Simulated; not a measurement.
# La2SbMnBr6, HSE06: a self-consistent calculation at fixed positions

Program: an electronic-structure code (development build), plane waves with its own PAW datasets. The cell is a known structure type with other elements put in, at an estimated volume. It was generated, and needn't be a real material.

## Input

Lengths are in Å, energies in eV and positions fractional. Keys for the starting density, mixing and convergence are left out.

```yaml
crystal:
  lattice:
    - [0.0, 6.865717, 0.0]
    - [6.865717, 0.0, 0.0]
    - [3.432858, 3.432858, -4.993983]
  atoms:
    - { symbol: La, position: [0.258, 0.758, 0.484] }
    - { symbol: La, position: [0.758, 0.258, 0.484] }
    - { symbol: Sb, position: [0.001, 0.001, 0.998] }
    - { symbol: Mn, position: [0.496, 0.496, 0.008] }
    - { symbol: Br, position: [0.767, 0.767, 0.466] }
    - { symbol: Br, position: [0.232, 0.232, 0.536] }
    - { symbol: Br, position: [0.263, 0.263, 0.956] }
    - { symbol: Br, position: [0.263, 0.781, 0.956] }
    - { symbol: Br, position: [0.781, 0.781, 0.956] }
    - { symbol: Br, position: [0.781, 0.263, 0.956] }
kpoints:
  mp_grid: { grid: [2, 2, 2], shift: [0, 0, 0] }
magnetization:
  spin_polarized: false
scf:
  occupations: { method: fermi_dirac }
hamiltonian:
  pseudopotentials: { kind: paw }
  xc: hse06
basis:
  ecutwfc: 420
```

## Result

The hybrid ran on the mesh above. Its free energy and density were then corrected to a 3×3×4 mesh, by adding the change that a PBE run showed between the two meshes.

- Free energy: -39600.0079 eV per cell, -3960.0008 eV per atom (its zero depends on the PAW datasets)
- Valence electrons: 94
- k-points at the start of the run: 4
- Spin: not polarised

Electrons near each atom are the smooth valence density's integral over a sphere (radii in Å: La 1.40, Sb 1.40, Mn 1.40, Br 1.40). The spheres may overlap, only waves up to 11 Å⁻¹ are summed, and the values aren't ionic charges.

| Atom | Electrons |
|---|---|
| La 1 | 8.14 |
| La 2 | 8.14 |
| Sb 3 | 14.09 |
| Mn 4 | 14.50 |
| Br 5 | 6.35 |
| Br 6 | 6.43 |
| Br 7 | 6.39 |
| Br 8 | 6.39 |
| Br 9 | 6.39 |
| Br 10 | 6.39 |

Long-wave Fourier components of the smooth valence density, as its integral over the cell times exp(-iG·r), in electrons:

| h k l | d, Å | Re | Im |
|---|---|---|---|
| 0 1 0 | 5.658 | 1.49 | -0.58 |
| 0 1 1 | 5.658 | 1.49 | 0.58 |
| 1 0 0 | 5.658 | 1.49 | -0.58 |
| 1 0 1 | 5.658 | 1.49 | 0.58 |
| 0 0 1 | 4.994 | 20.2 | 3.69 |
| 1 1 1 | 4.855 | 20.7 | 0.00 |
| 1 -1 0 | 4.855 | 20.7 | 0.00 |
| 1 1 2 | 3.481 | 24.1 | 0.55 |
| 1 1 0 | 3.481 | 24.1 | -0.55 |
| 1 -1 1 | 3.481 | 24.1 | 0.55 |
| 1 -1 -1 | 3.481 | 24.1 | -0.55 |
| 0 2 1 | 3.433 | 23.7 | 0.00 |
| 2 0 1 | 3.433 | 23.7 | 0.00 |
| 0 1 2 | 2.996 | -2.89 | 1.20 |

This state isn't known to be the ground state.
